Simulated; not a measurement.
# Hf4Si4Pd4, a composed functional: a self-consistent calculation at fixed positions

Program: an electronic-structure code (development build), plane waves with its own PAW datasets. The cell is strained, with displaced atoms. It was generated, and needn't be a real material.

## Input

Lengths are in Å, energies in eV and positions fractional. Keys for the starting density, mixing and convergence are left out.

```yaml
crystal:
  lattice:
    - [6.454366, -0.02893, 0.222297]
    - [-0.017058, 3.840023, 0.039709]
    - [0.255962, 0.077541, 6.841904]
  atoms:
    - { symbol: Hf, position: [0.005301, 0.242309, 0.162376] }
    - { symbol: Hf, position: [0.464925, 0.782564, 0.682166] }
    - { symbol: Hf, position: [0.510686, 0.208402, 0.320333] }
    - { symbol: Hf, position: [0.009281, 0.821204, 0.824549] }
    - { symbol: Si, position: [0.749291, 0.244961, 0.654639] }
    - { symbol: Si, position: [0.753719, 0.758195, 0.12096] }
    - { symbol: Si, position: [0.229913, 0.295027, 0.875656] }
    - { symbol: Si, position: [0.237181, 0.736698, 0.37936] }
    - { symbol: Pd, position: [0.150528, 0.222449, 0.573515] }
    - { symbol: Pd, position: [0.354116, 0.733305, 0.034108] }
    - { symbol: Pd, position: [0.641569, 0.244711, 0.922477] }
    - { symbol: Pd, position: [0.841111, 0.745713, 0.44121] }
kpoints:
  mp_grid: { grid: [3, 5, 3], shift: [0.5, 0.0, 0.5] }
magnetization:
  spin_polarized: false
scf:
  occupations: { method: fermi_dirac }
  lower_state_search: "off"
hamiltonian:
  pseudopotentials: { kind: paw }
  xc: { exchange: r2scan, correlation: pbe }
basis:
  ecutwfc: 500
```

## Result

- Free energy: -93424.7849 eV per cell, -7785.3987 eV per atom (its zero depends on the PAW datasets)
- Energy extrapolated to zero smearing: -93424.7460 eV per cell
- Valence electrons: 192
- k-points at the start of the run: 23
- Spin: not polarised

Electrons near each atom are the smooth valence density's integral over a sphere (radii in Å: Hf 1.40, Si 1.40, Pd 1.40). The spheres may overlap, only waves up to 11 Å⁻¹ are summed, and the values aren't ionic charges.

| Atom | Electrons |
|---|---|
| Hf 1 | 24.37 |
| Hf 2 | 24.43 |
| Hf 3 | 24.19 |
| Hf 4 | 24.64 |
| Si 5 | 5.02 |
| Si 6 | 4.24 |
| Si 7 | 4.88 |
| Si 8 | 4.14 |
| Pd 9 | 18.11 |
| Pd 10 | 18.00 |
| Pd 11 | 18.16 |
| Pd 12 | 17.82 |

Long-wave Fourier components of the smooth valence density, as the integral over the cell of the density times exp(-iG·r), in electrons:

| h k l | d, Å | Re | Im |
|---|---|---|---|
| 0 0 1 | 6.828 | 4.20 | 7.21 |
| 1 0 0 | 6.441 | -0.50 | -5.46 |
| 1 0 1 | 4.863 | 14.8 | -1.75 |
| 1 0 -1 | 4.526 | -0.91 | -1.07 |
| 0 1 0 | 3.839 | 19.5 | -1.45 |
| 0 0 2 | 3.414 | -8.43 | 2.63 |
| 0 1 1 | 3.379 | -43.1 | 5.23 |
| 0 1 -1 | 3.315 | 38.3 | -8.61 |
| 1 -1 0 | 3.313 | -2.66 | 0.86 |
| 1 1 0 | 3.283 | 6.67 | -2.86 |
| 2 0 0 | 3.221 | 50.7 | 0.86 |
| 1 0 2 | 3.110 | -22.4 | -6.01 |
| 1 1 1 | 3.025 | 40.5 | 13.2 |
| 1 -1 1 | 3.002 | -22.8 | 7.53 |

This state isn't known to be the ground state.
